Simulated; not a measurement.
# Te2Li2K2Pb2P2F2, r2SCAN: a self-consistent calculation at fixed positions

Program: an electronic-structure code (development build), plane waves with its own PAW datasets. The cell is a stack of two films. It was generated, and needn't be a real material.

## Input

Lengths are in Å, energies in eV and positions fractional. Keys for the starting density, mixing and convergence are left out.

```yaml
crystal:
  lattice:
    - [4.301312, -0.017014, 0.014792]
    - [0.028809, -7.479968, -0.035414]
    - [0.031469, 0.044494, 9.475662]
  atoms:
    - { symbol: Te, position: [0.814232, 0.728966, 0.15406] }
    - { symbol: Te, position: [0.26843, 0.142166, 0.456632] }
    - { symbol: Li, position: [0.796976, 0.961217, 0.451481] }
    - { symbol: Li, position: [0.313722, 0.942045, 0.154395] }
    - { symbol: K, position: [0.797824, 0.254937, 0.145716] }
    - { symbol: K, position: [0.309038, 0.620518, 0.440383] }
    - { symbol: Pb, position: [0.280362, 0.838747, 0.892334] }
    - { symbol: Pb, position: [0.774913, 0.447411, 0.699108] }
    - { symbol: P, position: [0.264586, 0.298449, 0.88127] }
    - { symbol: P, position: [0.776393, 0.98867, 0.713068] }
    - { symbol: F, position: [0.784123, 0.639002, 0.894946] }
    - { symbol: F, position: [0.281187, 0.639609, 0.697849] }
kpoints:
  mp_grid: { grid: [4, 3, 2], shift: [0.5, 0.0, 0.0] }
magnetization:
  spin_polarized: false
scf:
  occupations: { method: fermi_dirac, width: 0.0804 }
  lower_state_search: "off"
hamiltonian:
  pseudopotentials: { kind: paw }
  xc: r2scan
basis:
  ecutwfc: 500
```

## Result

- Free energy: -44466.8185 eV per cell, -3705.5682 eV per atom (its zero depends on the PAW datasets)
- Energy extrapolated to zero smearing: -44466.7499 eV per cell
- Valence electrons: 108
- k-points at the start of the run: 12
- Spin: not polarised

Electrons near each atom are the smooth valence density's integral over a sphere (radii in Å: Te 1.40, Li 1.40, K 1.40, Pb 1.40, P 1.39, F 0.96). The spheres may overlap, only waves up to 11 Å⁻¹ are summed, and the values aren't ionic charges.

| Atom | Electrons |
|---|---|
| Te 1 | 14.15 |
| Te 2 | 14.14 |
| Li 3 | 2.89 |
| Li 4 | 2.73 |
| K 5 | 7.84 |
| K 6 | 7.87 |
| Pb 7 | 11.86 |
| Pb 8 | 11.84 |
| P 9 | 4.03 |
| P 10 | 4.00 |
| F 11 | 6.71 |
| F 12 | 6.72 |

Long-wave Fourier components of the smooth valence density, as its integral over the cell times exp(-iG·r), in electrons:

| h k l | d, Å | Re | Im |
|---|---|---|---|
| 0 0 1 | 9.475 | 1.82 | 9.42 |
| 0 1 0 | 7.479 | -4.56 | 15.2 |
| 0 1 -1 | 5.898 | 1.80 | 28.7 |
| 0 1 1 | 5.844 | -4.00 | 5.61 |
| 0 0 2 | 4.738 | -1.75 | 0.11 |
| 1 0 0 | 4.301 | 2.73 | -0.68 |
| 0 1 -2 | 4.019 | 13.7 | -14.6 |
| 0 1 2 | 3.985 | 11.0 | 2.60 |
| 1 0 1 | 3.927 | 10.7 | 13.6 |
| 1 0 -1 | 3.906 | -0.19 | 20.2 |
| 1 1 0 | 3.741 | -3.03 | -13.7 |
| 0 2 0 | 3.740 | -14.0 | -13.3 |
| 1 -1 0 | 3.716 | -0.62 | -14.4 |
| 0 2 -1 | 3.490 | -8.28 | 1.29 |

This state isn't known to be the ground state.
